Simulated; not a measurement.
# La2Pd2K2O6, PBE: a self-consistent calculation at fixed positions

Program: an electronic-structure code (development build), plane waves with its own PAW datasets. The cell is strained, with displaced atoms. It was generated, and needn't be a real material.

## Input

Lengths are in Å, energies in eV and positions fractional. Keys for the starting density, mixing and convergence are left out.

```yaml
crystal:
  lattice:
    - [-0.006427, 3.89815, 0.017848]
    - [6.559968, -1.959902, 0.069362]
    - [1.877013, -0.035343, -7.127241]
  atoms:
    - { symbol: La, position: [0.65701, 0.315603, 0.908535] }
    - { symbol: La, position: [0.378341, 0.712339, 0.094061] }
    - { symbol: Pd, position: [0.011758, 0.001394, 0.224262] }
    - { symbol: Pd, position: [0.972816, 0.9831, 0.776403] }
    - { symbol: K, position: [0.353238, 0.704306, 0.55759] }
    - { symbol: K, position: [0.646046, 0.276906, 0.435679] }
    - { symbol: O, position: [0.832786, 0.656329, 0.854724] }
    - { symbol: O, position: [0.159438, 0.328804, 0.133761] }
    - { symbol: O, position: [0.480775, 0.986614, 0.793861] }
    - { symbol: O, position: [0.529156, 0.030536, 0.201808] }
    - { symbol: O, position: [0.151679, 0.289285, 0.714052] }
    - { symbol: O, position: [0.851601, 0.69893, 0.300602] }
kpoints:
  mp_grid: { grid: [5, 3, 3], shift: [0.5, 0.0, 0.5] }
magnetization:
  spin_polarized: false
scf:
  occupations: { method: fermi_dirac }
  lower_state_search: "off"
hamiltonian:
  pseudopotentials: { kind: paw }
  xc: pbe
basis:
  ecutwfc: 420
```

## Result

- Free energy: -32933.9255 eV per cell, -2744.4938 eV per atom (its zero depends on the PAW datasets)
- Energy extrapolated to zero smearing: -32933.9204 eV per cell
- Valence electrons: 112
- k-points at the start of the run: 23
- Spin: not polarised

Electrons near each atom are the smooth valence density's integral over a sphere (radii in Å: La 1.40, Pd 1.40, K 1.40, O 0.95). The spheres may overlap, only waves up to 11 Å⁻¹ are summed, and the values aren't ionic charges.

| Atom | Electrons |
|---|---|
| La 1 | 8.40 |
| La 2 | 8.32 |
| Pd 3 | 17.88 |
| Pd 4 | 17.84 |
| K 5 | 7.91 |
| K 6 | 7.91 |
| O 7 | 5.68 |
| O 8 | 5.63 |
| O 9 | 5.75 |
| O 10 | 5.76 |
| O 11 | 5.68 |
| O 12 | 5.70 |

Long-wave Fourier components of the smooth valence density, as its integral over the cell times exp(-iG·r), in electrons:

| h k l | d, Å | Re | Im |
|---|---|---|---|
| 0 0 1 | 7.149 | 13.3 | 0.05 |
| 0 1 0 | 6.361 | 25.5 | 0.77 |
| 0 1 1 | 5.456 | 6.84 | -1.51 |
| 0 1 -1 | 4.265 | 2.46 | 0.36 |
| 1 -1 0 | 3.728 | 14.0 | -0.09 |
| 1 0 0 | 3.726 | 13.4 | 2.47 |
| 0 0 2 | 3.575 | -30.5 | 0.82 |
| 0 1 2 | 3.501 | -29.8 | -1.81 |
| 1 -1 -1 | 3.420 | 5.87 | -0.44 |
| 1 0 1 | 3.392 | 2.89 | 0.88 |
| 1 0 -1 | 3.223 | 5.12 | 0.19 |
| 0 2 1 | 3.210 | 3.88 | 3.67 |
| 1 -1 1 | 3.202 | 3.85 | 0.69 |
| 0 2 0 | 3.180 | 3.94 | 0.60 |

This state isn't known to be the ground state.
